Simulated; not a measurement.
# AsCdCa2, PBE: a self-consistent calculation at fixed positions

Program: an electronic-structure code (development build), plane waves with its own PAW datasets. The cell is a known structure type with other elements put in, at an estimated volume. It was generated, and needn't be a real material.

## Input

Lengths are in Å, energies in eV and positions fractional. Keys for the starting density, mixing and convergence are left out.

```yaml
crystal:
  lattice:
    - [2.101335, 3.639616, 0.0]
    - [-2.101335, 3.639616, 0.0]
    - [-2.101335, 1.213202, 7.101624]
  atoms:
    - { symbol: As, position: [0.5, 0.0, 0.5] }
    - { symbol: Cd, position: [0.0, 0.0, 0.0] }
    - { symbol: Ca, position: [0.2313, 0.5374, 0.6939] }
    - { symbol: Ca, position: [0.7687, 0.4626, 0.3061] }
kpoints:
  mp_grid: { grid: [5, 5, 3], shift: [0.0, 0.0, 0.0] }
magnetization:
  spin_polarized: false
scf:
  occupations: { method: cold, width: 0.0142 }
  lower_state_search: "off"
hamiltonian:
  pseudopotentials: { kind: paw }
  xc: pbe
basis:
  ecutwfc: 420
```

## Result

- Free energy: -16746.8084 eV per cell, -4186.7021 eV per atom (its zero depends on the PAW datasets)
- Energy extrapolated to zero smearing: -16746.8083 eV per cell
- Valence electrons: 55
- k-points at the start of the run: 24
- Spin: not polarised

Electrons near each atom are the smooth valence density's integral over a sphere (radii in Å: As 1.40, Cd 1.40, Ca 1.40). The spheres may overlap, only waves up to 11 Å⁻¹ are summed, and the values aren't ionic charges.

| Atom | Electrons |
|---|---|
| As 1 | 14.30 |
| Cd 2 | 18.71 |
| Ca 3 | 8.54 |
| Ca 4 | 8.54 |

Long-wave Fourier components of the smooth valence density, as its integral over the cell times exp(-iG·r), in electrons:

| h k l | d, Å | Re | Im |
|---|---|---|---|
| 0 0 1 | 7.102 | -1.56 | 0.00 |
| 1 0 0 | 3.588 | 5.05 | 0.00 |
| 0 1 1 | 3.588 | 5.05 | 0.00 |
| 1 1 0 | 3.588 | 5.05 | 0.00 |
| 0 0 2 | 3.551 | 16.6 | 0.00 |
| 1 0 -1 | 3.444 | 13.5 | 0.00 |
| 0 1 0 | 3.444 | 13.5 | 0.00 |
| 1 1 1 | 3.444 | 13.5 | 0.00 |
| 1 0 1 | 3.005 | 33.6 | 0.00 |
| 0 1 2 | 3.005 | 33.6 | 0.00 |
| 1 1 -1 | 3.005 | 33.6 | 0.00 |
| 0 1 -1 | 2.768 | 9.02 | 0.00 |
| 1 0 -2 | 2.768 | 9.02 | 0.00 |
| 1 1 2 | 2.768 | 9.02 | 0.00 |

This state isn't known to be the ground state.
